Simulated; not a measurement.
# Pb4, a composed functional: a self-consistent calculation at fixed positions

Program: an electronic-structure code (development build), plane waves with its own PAW datasets. The cell is a known structure type with other elements put in, then strained and with its atoms displaced. It was generated, and needn't be a real material.

## Input

Lengths are in Å, energies in eV and positions fractional. Keys for the starting density, mixing and convergence are left out.

```yaml
crystal:
  lattice:
    - [2.396433, 4.132973, 0.015694]
    - [-2.363208, 4.113791, -0.06925]
    - [0.119479, -0.043491, 6.70011]
  atoms:
    - { symbol: Pb, position: [0.37464, 0.283733, 0.267019] }
    - { symbol: Pb, position: [0.741368, 0.672318, 0.732353] }
    - { symbol: Pb, position: [0.991407, 0.935858, 0.980535] }
    - { symbol: Pb, position: [0.055757, 0.978261, 0.547735] }
kpoints:
  mp_grid: { grid: [4, 5, 3], shift: [0.5, 0.5, 0.5] }
magnetization:
  spin_polarized: false
scf:
  occupations: { method: gaussian, width: 0.0952 }
  lower_state_search: "off"
hamiltonian:
  pseudopotentials: { kind: paw }
  xc: { exchange: { b88: 0.29, pbe: 0.71 }, correlation: pbe }
basis:
  ecutwfc: 420
```

## Result

- Free energy: -47674.4884 eV per cell, -11918.6221 eV per atom (its zero depends on the PAW datasets)
- Energy extrapolated to zero smearing: -47674.4834 eV per cell
- Valence electrons: 56
- k-points at the start of the run: 30
- Spin: not polarised

Electrons near each atom are the smooth valence density's integral over a sphere (radii in Å: Pb 1.40). The spheres may overlap, only waves up to 11 Å⁻¹ are summed, and the values aren't ionic charges.

| Atom | Electrons |
|---|---|
| Pb 1 | 11.94 |
| Pb 2 | 12.14 |
| Pb 3 | 12.12 |
| Pb 4 | 12.14 |

Long-wave Fourier components of the smooth valence density, as its integral over the cell times exp(-iG·r), in electrons:

| h k l | d, Å | Re | Im |
|---|---|---|---|
| 0 0 1 | 6.697 | -2.17 | 5.02 |
| 1 0 0 | 4.136 | 11.5 | 0.01 |
| 1 1 0 | 4.123 | 4.68 | 5.31 |
| 0 1 0 | 4.106 | 12.0 | 4.24 |
| 0 1 -1 | 3.560 | 17.3 | 1.04 |
| 1 0 1 | 3.558 | -12.5 | 12.2 |
| 1 1 -1 | 3.532 | -10.8 | 4.54 |
| 1 1 1 | 3.490 | 12.6 | 6.00 |
| 1 0 -1 | 3.481 | 15.2 | -5.98 |
| 0 1 1 | 3.443 | -16.1 | 3.50 |
| 0 0 2 | 3.348 | -1.22 | -2.75 |
| 0 1 -2 | 2.644 | 12.8 | 5.54 |
| 1 0 2 | 2.634 | 17.0 | -6.03 |
| 1 1 -2 | 2.616 | 22.7 | 1.31 |

This state isn't known to be the ground state.
